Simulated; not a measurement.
# YHg3, a composed functional: a self-consistent calculation at fixed positions

Program: an electronic-structure code (development build), plane waves with its own PAW datasets. The cell is a known structure type with other elements put in, at an estimated volume. It was generated, and needn't be a real material.

## Input

Lengths are in Å, energies in eV and positions fractional. Keys for the starting density, mixing and convergence are left out.

```yaml
crystal:
  lattice:
    - [4.669824, 0.0, 0.0]
    - [0.0, 4.669824, 0.0]
    - [0.0, 0.0, 4.669824]
  atoms:
    - { symbol: "Y", position: [0.0, 0.0, 0.0] }
    - { symbol: Hg, position: [0.0, 0.5, 0.5] }
    - { symbol: Hg, position: [0.5, 0.0, 0.5] }
    - { symbol: Hg, position: [0.5, 0.5, 0.0] }
kpoints:
  mp_grid: { grid: [4, 4, 4], shift: [0.0, 0.0, 0.0] }
magnetization:
  spin_polarized: false
scf:
  occupations: { method: fermi_dirac, width: 0.0108 }
  lower_state_search: "off"
hamiltonian:
  pseudopotentials: { kind: paw }
  xc:
    exchange: { pbe: { weight: 1.0, kappa: 0.604, mu: 0.1236 } }
    correlation: { pbe: { weight: 1.0, beta: 0.063 } }
basis:
  ecutwfc: 420
```

## Result

- Free energy: -44743.8618 eV per cell, -11185.9655 eV per atom (its zero depends on the PAW datasets)
- Energy extrapolated to zero smearing: -44743.8602 eV per cell
- Valence electrons: 71
- k-points at the start of the run: 10
- Spin: not polarised

Electrons near each atom are the smooth valence density's integral over a sphere (radii in Å: Y 1.40, Hg 1.40). The spheres may overlap, only waves up to 11 Å⁻¹ are summed, and the values aren't ionic charges.

| Atom | Electrons |
|---|---|
| Y 1 | 8.71 |
| Hg 2 | 18.54 |
| Hg 3 | 18.54 |
| Hg 4 | 18.54 |

Long-wave Fourier components of the smooth valence density, as the integral over the cell of the density times exp(-iG·r), in electrons:

| h k l | d, Å | Re | Im |
|---|---|---|---|
| 0 0 1 | 4.670 | -8.62 | 0.00 |
| 0 1 0 | 4.670 | -8.62 | 0.00 |
| 1 0 0 | 4.670 | -8.62 | 0.00 |
| 0 1 1 | 3.302 | -7.77 | 0.00 |
| 0 1 -1 | 3.302 | -7.77 | 0.00 |
| 1 0 1 | 3.302 | -7.77 | 0.00 |
| 1 0 -1 | 3.302 | -7.77 | 0.00 |
| 1 1 0 | 3.302 | -7.77 | 0.00 |
| 1 -1 0 | 3.302 | -7.77 | 0.00 |
| 1 1 1 | 2.696 | 38.4 | 0.00 |
| 1 1 -1 | 2.696 | 38.4 | 0.00 |
| 1 -1 1 | 2.696 | 38.4 | 0.00 |
| 1 -1 -1 | 2.696 | 38.4 | 0.00 |
| 0 0 2 | 2.335 | 32.6 | 0.00 |

This state isn't known to be the ground state.
